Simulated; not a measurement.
# Se8Cr5K, a composed functional: a self-consistent calculation at fixed positions

Program: an electronic-structure code (development build), plane waves with its own PAW datasets. The cell is a known structure type with other elements put in, at an estimated volume. It was generated, and needn't be a real material.

## Input

Lengths are in Å, energies in eV and positions fractional. Keys for the starting density, mixing and convergence are left out.

```yaml
crystal:
  lattice:
    - [0.0, 3.636219, 0.0]
    - [9.3875, -1.81811, 0.0]
    - [2.347487, 0.0, -8.760925]
  atoms:
    - { symbol: Se, position: [0.0849, 0.1698, 0.1769] }
    - { symbol: Se, position: [0.9151, 0.8302, 0.8231] }
    - { symbol: Se, position: [0.239, 0.478, 0.843] }
    - { symbol: Se, position: [0.761, 0.522, 0.157] }
    - { symbol: Cr, position: [0.0, 0.0, 0.0] }
    - { symbol: Cr, position: [0.3428, 0.6856, 0.9783] }
    - { symbol: Cr, position: [0.6572, 0.3144, 0.0217] }
    - { symbol: Cr, position: [0.2945, 0.589, 0.3372] }
    - { symbol: Cr, position: [0.7055, 0.411, 0.6628] }
    - { symbol: Se, position: [0.5754, 0.1508, 0.8437] }
    - { symbol: Se, position: [0.4246, 0.8492, 0.1563] }
    - { symbol: Se, position: [0.1685, 0.337, 0.51] }
    - { symbol: Se, position: [0.8315, 0.663, 0.49] }
    - { symbol: K, position: [0.5, 0.0, 0.5] }
kpoints:
  mp_grid: { grid: [5, 2, 2], shift: [0.5, 0.5, 0.0] }
magnetization:
  spin_polarized: false
scf:
  occupations: { method: fermi_dirac }
  lower_state_search: "off"
hamiltonian:
  pseudopotentials: { kind: paw }
  xc: { exchange: { pbe: 0.18, rpw86: 0.82 }, correlation: vwn5 }
basis:
  ecutwfc: 420
```

## Result

- Free energy: -62970.4525 eV per cell, -4497.8895 eV per atom (its zero depends on the PAW datasets)
- Energy extrapolated to zero smearing: -62970.0154 eV per cell
- Valence electrons: 207
- k-points at the start of the run: 10
- Spin: not polarised

Electrons near each atom are the smooth valence density's integral over a sphere (radii in Å: Se 1.40, Cr 1.40, K 1.40). The spheres may overlap, only waves up to 11 Å⁻¹ are summed, and the values aren't ionic charges.

| Atom | Electrons |
|---|---|
| Se 1 | 15.12 |
| Se 2 | 15.12 |
| Se 3 | 15.13 |
| Se 4 | 15.13 |
| Cr 5 | 13.40 |
| Cr 6 | 13.35 |
| Cr 7 | 13.35 |
| Cr 8 | 13.35 |
| Cr 9 | 13.35 |
| Se 10 | 15.16 |
| Se 11 | 15.16 |
| Se 12 | 15.11 |
| Se 13 | 15.11 |
| K 14 | 7.80 |

Long-wave Fourier components of the smooth valence density, as its integral over the cell times exp(-iG·r), in electrons:

| h k l | d, Å | Re | Im |
|---|---|---|---|
| 0 1 0 | 9.068 | -25.0 | 0.00 |
| 0 0 1 | 8.761 | 34.2 | 0.00 |
| 0 1 1 | 7.318 | 31.8 | 0.00 |
| 0 1 -1 | 5.616 | 11.2 | 0.00 |
| 0 2 1 | 4.534 | -22.8 | 0.00 |
| 0 2 0 | 4.534 | 2.79 | 0.00 |
| 0 1 2 | 4.418 | -13.4 | 0.00 |
| 0 0 2 | 4.380 | 19.0 | 0.00 |
| 0 2 2 | 3.659 | 11.2 | 0.00 |
| 0 2 -1 | 3.659 | 19.8 | 0.00 |
| 0 1 -2 | 3.596 | 13.9 | 0.00 |
| 1 0 0 | 3.565 | 0.33 | 0.00 |
| 1 -1 0 | 3.565 | 0.33 | 0.00 |
| 1 -1 -1 | 3.363 | -18.7 | 0.00 |

This state isn't known to be the ground state.
